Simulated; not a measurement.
# La2Co2B3Se2, r2SCAN +U: a self-consistent calculation at fixed positions

Program: an electronic-structure code (development build), plane waves with its own PAW datasets. The cell is a known structure type with other elements put in, at an estimated volume. It was generated, and needn't be a real material.

## Input

Lengths are in Å, energies in eV and positions fractional. Keys for the starting density, mixing and convergence are left out.

```yaml
crystal:
  lattice:
    - [0.0, 3.992683, 0.0]
    - [3.992683, 0.0, 0.0]
    - [1.996342, 1.996342, -9.037603]
  atoms:
    - { symbol: La, position: [0.68344, 0.68344, 0.63312] }
    - { symbol: La, position: [0.31656, 0.31656, 0.36688] }
    - { symbol: Co, position: [0.0, 0.5, 0.0], spin: 3.0 }
    - { symbol: Co, position: [0.5, 0.0, 0.0], spin: 3.0 }
    - { symbol: B, position: [0.25, 0.75, 0.5] }
    - { symbol: B, position: [0.75, 0.25, 0.5] }
    - { symbol: B, position: [0.5, 0.5, 0.0] }
    - { symbol: Se, position: [0.09516, 0.09516, 0.80968] }
    - { symbol: Se, position: [0.90484, 0.90484, 0.19032] }
kpoints:
  mp_grid: { grid: [5, 5, 2], shift: [0.5, 0.5, 0.0] }
magnetization:
  spin_polarized: true
scf:
  occupations: { method: fermi_dirac }
hamiltonian:
  pseudopotentials: { kind: paw }
  xc: r2scan
  hubbard:
    projectors: all-electron-ortho-atomic
    sites: [{ species: Co, l: d, u_eff: 6.63 }]
    double_counting: amf
basis:
  ecutwfc: 500
```

## Result

- Free energy: -34219.9297 eV per cell, -3802.2144 eV per atom (its zero depends on the PAW datasets)
- Energy extrapolated to zero smearing: -34219.8569 eV per cell
- Valence electrons: 97
- k-points at the start of the run: 26 (the crystal's symmetry wasn't imposed)
- Spin: collinear
- Total spin moment of the cell: about 0.0 μB

Electrons near each atom are the smooth valence density's integral over a sphere (radii in Å: La 1.40, Co 1.39, B 1.15, Se 1.40). The spheres may overlap, only waves up to 11 Å⁻¹ are summed, and the values aren't ionic charges. The spin moments are the program's own, from other spheres that don't overlap.

| Atom | Electrons | Spin moment, μB |
|---|---|---|
| La 1 | 8.69 | 0.00 |
| La 2 | 8.69 | 0.00 |
| Co 3 | 16.68 | 0.36 |
| Co 4 | 16.68 | -0.36 |
| B 5 | 2.90 | 0.00 |
| B 6 | 2.90 | 0.00 |
| B 7 | 2.96 | 0.00 |
| Se 8 | 15.14 | 0.00 |
| Se 9 | 15.14 | 0.00 |

Long-wave Fourier components of the smooth valence density, as its integral over the cell times exp(-iG·r), in electrons:

| h k l | d, Å | Re | Im |
|---|---|---|---|
| 0 0 1 | 9.038 | 27.9 | 0.00 |
| 0 0 2 | 4.519 | 15.1 | 0.00 |
| 0 1 1 | 3.899 | 14.1 | 0.00 |
| 1 0 1 | 3.899 | 14.1 | 0.00 |
| 0 1 0 | 3.899 | 14.1 | 0.00 |
| 1 0 0 | 3.899 | 14.1 | 0.00 |
| 0 1 2 | 3.328 | 2.27 | 0.00 |
| 1 0 2 | 3.328 | 2.27 | 0.00 |
| 0 1 -1 | 3.328 | 2.28 | 0.00 |
| 1 0 -1 | 3.328 | 2.28 | 0.00 |
| 0 0 3 | 3.013 | 10.4 | 0.00 |
| 1 -1 0 | 2.823 | 2.60 | 0.00 |
| 1 1 1 | 2.823 | 2.60 | 0.00 |
| 1 1 2 | 2.695 | -17.1 | 0.00 |

This state isn't known to be the ground state.
